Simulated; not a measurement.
# Au, r2SCAN: a self-consistent calculation at fixed positions

Program: an electronic-structure code (development build), plane waves with its own PAW datasets. The cell matches entry 9013044 of the Crystallography Open Database, at 0.983 times its volume per atom.

## Input

Lengths are in Å, energies in eV and positions fractional. Keys for the starting density, mixing and convergence are left out.

```yaml
crystal:
  lattice:
    - [0.0, 2.06080577, 2.06080577]
    - [2.06080577, 0.0, 2.06080577]
    - [2.06080577, 2.06080577, 0.0]
  atoms:
    - { symbol: Au, position: [0.0, 0.0, 0.0] }
kpoints:
  mp_grid: { grid: [7, 7, 7], shift: [0.0, 0.0, 0.0] }
magnetization:
  spin_polarized: false
scf:
  occupations: { method: fermi_dirac }
  lower_state_search: "off"
hamiltonian:
  pseudopotentials: { kind: paw }
  xc: r2scan
basis:
  ecutwfc: 500
```

## Result

- Free energy: -13163.5663 eV per cell, -13163.5663 eV per atom (its zero depends on the PAW datasets)
- Energy extrapolated to zero smearing: -13163.5649 eV per cell
- Valence electrons: 19
- k-points at the start of the run: 20
- Spin: not polarised

Electrons near each atom are the smooth valence density's integral over a sphere (radii in Å: Au 1.40). The spheres may overlap, only waves up to 11 Å⁻¹ are summed, and the values aren't ionic charges.

| Atom | Electrons |
|---|---|
| Au 1 | 17.87 |

Long-wave Fourier components of the smooth valence density, as its integral over the cell times exp(-iG·r), in electrons:

| h k l | d, Å | Re | Im |
|---|---|---|---|
| 0 0 1 | 2.380 | 9.15 | 0.00 |
| 0 1 0 | 2.380 | 9.15 | 0.00 |
| 1 0 0 | 2.380 | 9.15 | 0.00 |
| 1 1 1 | 2.380 | 9.15 | 0.00 |
| 0 1 1 | 2.061 | 7.44 | 0.00 |
| 1 0 1 | 2.061 | 7.44 | 0.00 |
| 1 1 0 | 2.061 | 7.44 | 0.00 |
| 1 2 1 | 1.457 | 3.49 | 0.00 |
| 2 1 1 | 1.457 | 3.49 | 0.00 |
| 0 1 -1 | 1.457 | 3.49 | 0.00 |
| 1 0 -1 | 1.457 | 3.49 | 0.00 |
| 1 1 2 | 1.457 | 3.49 | 0.00 |
| 1 -1 0 | 1.457 | 3.49 | 0.00 |
| 0 1 2 | 1.243 | 1.98 | 0.00 |

This state isn't known to be the ground state.
